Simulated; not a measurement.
# LiGe3Pd, a composed functional: a self-consistent calculation at fixed positions

Program: an electronic-structure code (development build), plane waves with its own PAW datasets. The cell is a known structure type with other elements put in, at an estimated volume. It was generated, and needn't be a real material.

## Input

Lengths are in Å, energies in eV and positions fractional. Keys for the starting density, mixing and convergence are left out.

```yaml
crystal:
  lattice:
    - [0.0, 4.270442, 0.0]
    - [4.270442, 0.0, 0.0]
    - [2.135221, 2.135221, -5.428748]
  atoms:
    - { symbol: Li, position: [0.626, 0.626, 0.748] }
    - { symbol: Ge, position: [0.752, 0.252, 0.496] }
    - { symbol: Ge, position: [0.252, 0.752, 0.496] }
    - { symbol: Pd, position: [0.0, 0.0, 0.0] }
    - { symbol: Ge, position: [0.391, 0.391, 0.218] }
kpoints:
  mp_grid: { grid: [5, 5, 4], shift: [0.0, 0.0, 0.0] }
magnetization:
  spin_polarized: false
scf:
  occupations: { method: fermi_dirac, width: 0.1268 }
  lower_state_search: "off"
hamiltonian:
  pseudopotentials: { kind: paw }
  xc: { exchange: { pbe: 0.57, rpbe: 0.43 }, correlation: pbe }
basis:
  ecutwfc: 420
```

## Result

- Free energy: -20072.1507 eV per cell, -4014.4301 eV per atom (its zero depends on the PAW datasets)
- Energy extrapolated to zero smearing: -20072.0816 eV per cell
- Valence electrons: 63
- k-points at the start of the run: 33
- Spin: not polarised

Electrons near each atom are the smooth valence density's integral over a sphere (radii in Å: Li 1.40, Ge 1.40, Pd 1.40). The spheres may overlap, only waves up to 11 Å⁻¹ are summed, and the values aren't ionic charges.

| Atom | Electrons |
|---|---|
| Li 1 | 2.99 |
| Ge 2 | 12.78 |
| Ge 3 | 12.78 |
| Pd 4 | 16.93 |
| Ge 5 | 12.88 |

Long-wave Fourier components of the smooth valence density, as its integral over the cell times exp(-iG·r), in electrons:

| h k l | d, Å | Re | Im |
|---|---|---|---|
| 0 0 1 | 5.429 | -6.30 | -10.1 |
| 0 1 0 | 3.974 | 3.84 | -5.45 |
| 0 1 1 | 3.974 | 3.84 | 5.45 |
| 1 0 0 | 3.974 | 3.84 | -5.45 |
| 1 0 1 | 3.974 | 3.84 | 5.45 |
| 1 1 1 | 3.020 | 3.94 | 0.00 |
| 1 -1 0 | 3.020 | 3.94 | 0.00 |
| 0 1 2 | 2.761 | 16.4 | 6.90 |
| 0 1 -1 | 2.761 | 16.4 | -6.90 |
| 1 0 2 | 2.761 | 16.4 | 6.90 |
| 1 0 -1 | 2.761 | 16.4 | -6.90 |
| 0 0 2 | 2.714 | 18.8 | -2.70 |
| 1 1 0 | 2.639 | 29.9 | 6.58 |
| 1 1 2 | 2.639 | 29.9 | -6.58 |

This state isn't known to be the ground state.
